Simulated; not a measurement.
# Sr2S4, PBE: a self-consistent calculation at fixed positions

Program: an electronic-structure code (development build), plane waves with its own PAW datasets. The cell is a known structure type with other elements put in, then strained and with its atoms displaced. It was generated, and needn't be a real material.

## Input

Lengths are in Å, energies in eV and positions fractional. Keys for the starting density, mixing and convergence are left out.

```yaml
crystal:
  lattice:
    - [3.772203, 3.321683, -0.002]
    - [3.772498, -3.322021, 0.04521]
    - [-0.060582, 0.075805, -10.616452]
  atoms:
    - { symbol: Sr, position: [0.992286, 0.006741, 0.500534] }
    - { symbol: Sr, position: [0.496376, 0.503375, 0.998199] }
    - { symbol: S, position: [0.204008, 0.791949, 0.8742] }
    - { symbol: S, position: [0.296889, 0.694898, 0.369605] }
    - { symbol: S, position: [0.806049, 0.202859, 0.128159] }
    - { symbol: S, position: [0.69468, 0.306618, 0.628512] }
kpoints:
  mp_grid: { grid: [4, 4, 2], shift: [0.0, 0.5, 0.0] }
magnetization:
  spin_polarized: false
scf:
  occupations: { method: fermi_dirac }
  lower_state_search: "off"
hamiltonian:
  pseudopotentials: { kind: paw }
  xc: pbe
basis:
  ecutwfc: 420
```

## Result

- Free energy: -10695.1394 eV per cell, -1782.5232 eV per atom (its zero depends on the PAW datasets)
- Energy extrapolated to zero smearing: -10694.9806 eV per cell
- Valence electrons: 44
- k-points at the start of the run: 16
- Spin: not polarised

Electrons near each atom are the smooth valence density's integral over a sphere (radii in Å: Sr 1.40, S 1.32). The spheres may overlap, only waves up to 11 Å⁻¹ are summed, and the values aren't ionic charges.

| Atom | Electrons |
|---|---|
| Sr 1 | 8.23 |
| Sr 2 | 8.25 |
| S 3 | 5.14 |
| S 4 | 5.08 |
| S 5 | 5.07 |
| S 6 | 5.12 |

Long-wave Fourier components of the smooth valence density, as the integral over the cell of the density times exp(-iG·r), in electrons:

| h k l | d, Å | Re | Im |
|---|---|---|---|
| 0 0 1 | 10.615 | 0.13 | 0.03 |
| 0 0 2 | 5.308 | 13.7 | 0.11 |
| 1 0 0 | 4.986 | -0.02 | 0.02 |
| 0 1 0 | 4.986 | -0.64 | -0.09 |
| 0 1 -1 | 4.545 | -9.52 | 0.71 |
| 1 0 1 | 4.518 | -9.55 | -0.97 |
| 1 0 -1 | 4.507 | -9.35 | -0.18 |
| 0 1 1 | 4.481 | -9.51 | 0.35 |
| 1 1 0 | 3.772 | 25.9 | 0.09 |
| 0 1 -2 | 3.667 | 13.6 | 0.14 |
| 1 0 2 | 3.640 | 13.5 | -0.07 |
| 1 0 -2 | 3.628 | -13.3 | 0.31 |
| 0 1 2 | 3.601 | -13.2 | -0.33 |
| 1 1 -1 | 3.567 | 0.12 | -0.24 |

This state isn't known to be the ground state.
